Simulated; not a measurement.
# FeO3La, r2SCANh: a self-consistent calculation at fixed positions

Program: an electronic-structure code (development build), plane waves with its own PAW datasets. The cell is strained, with displaced atoms. It was generated, and needn't be a real material.

## Input

Lengths are in Å, energies in eV and positions fractional. Keys for the starting density, mixing and convergence are left out.

```yaml
crystal:
  lattice:
    - [3.854861, -0.055752, 0.008471]
    - [-0.055752, 3.864754, 0.018827]
    - [0.008471, 0.018827, 3.807284]
  atoms:
    - { symbol: Fe, position: [0.515584, 0.475126, 0.479157], spin: 4.0 }
    - { symbol: O, position: [0.502258, 0.498538, 0.038514], spin: 0.0 }
    - { symbol: O, position: [0.977175, 0.478802, 0.515987], spin: 0.0 }
    - { symbol: O, position: [0.527247, 0.961587, 0.49757], spin: 0.0 }
    - { symbol: La, position: [0.992481, 0.988439, 0.026139], spin: 0.0 }
kpoints:
  mp_grid: { grid: [5, 5, 5], shift: [0, 0, 0] }
magnetization:
  spin_polarized: true
scf:
  occupations: { method: fermi_dirac, width: 0.0636 }
hamiltonian:
  pseudopotentials: { kind: paw }
  xc: r2scanh
basis:
  ecutwfc: 500
```

## Result

- Free energy: -12459.6027 eV per cell, -2491.9205 eV per atom (its zero depends on the PAW datasets)
- Energy extrapolated to zero smearing: -12459.6019 eV per cell
- Valence electrons: 45
- k-points at the start of the run: 63
- Spin: collinear
- Total spin moment of the cell: about 5.0 μB

Electrons near each atom are the smooth valence density's integral over a sphere (radii in Å: Fe 1.40, O 0.95, La 1.40). The spheres may overlap, only waves up to 11 Å⁻¹ are summed, and the values aren't ionic charges. The spin moments are the program's own, from other spheres that don't overlap.

| Atom | Electrons | Spin moment, μB |
|---|---|---|
| Fe 1 | 17.24 | 3.63 |
| O 2 | 5.90 | 0.24 |
| O 3 | 5.84 | 0.22 |
| O 4 | 5.83 | 0.21 |
| La 5 | 8.08 | 0.00 |

Long-wave Fourier components of the smooth valence density, as the integral over the cell of the density times exp(-iG·r), in electrons:

| h k l | d, Å | Re | Im |
|---|---|---|---|
| 0 1 0 | 3.863 | -12.1 | -1.05 |
| 1 0 0 | 3.854 | -12.0 | 3.20 |
| 0 0 1 | 3.807 | -12.2 | -3.35 |
| 1 -1 0 | 2.769 | 9.81 | -1.18 |
| 0 1 1 | 2.725 | 9.44 | 2.75 |
| 1 0 1 | 2.715 | 9.66 | 0.20 |
| 1 0 -1 | 2.702 | 9.37 | -4.50 |
| 0 1 -1 | 2.698 | 9.58 | 0.00 |
| 1 1 0 | 2.690 | 9.65 | -0.47 |
| 1 -1 -1 | 2.243 | 3.79 | 3.47 |
| 1 -1 1 | 2.235 | 3.13 | -1.90 |
| 1 1 1 | 2.207 | 3.35 | -1.76 |
| 1 1 -1 | 2.186 | 2.84 | 3.49 |
| 0 2 0 | 1.932 | 17.2 | 4.85 |

This state isn't known to be the ground state. A hybrid can settle in a wrong state on a partly filled d or f shell, so these values are doubtful.
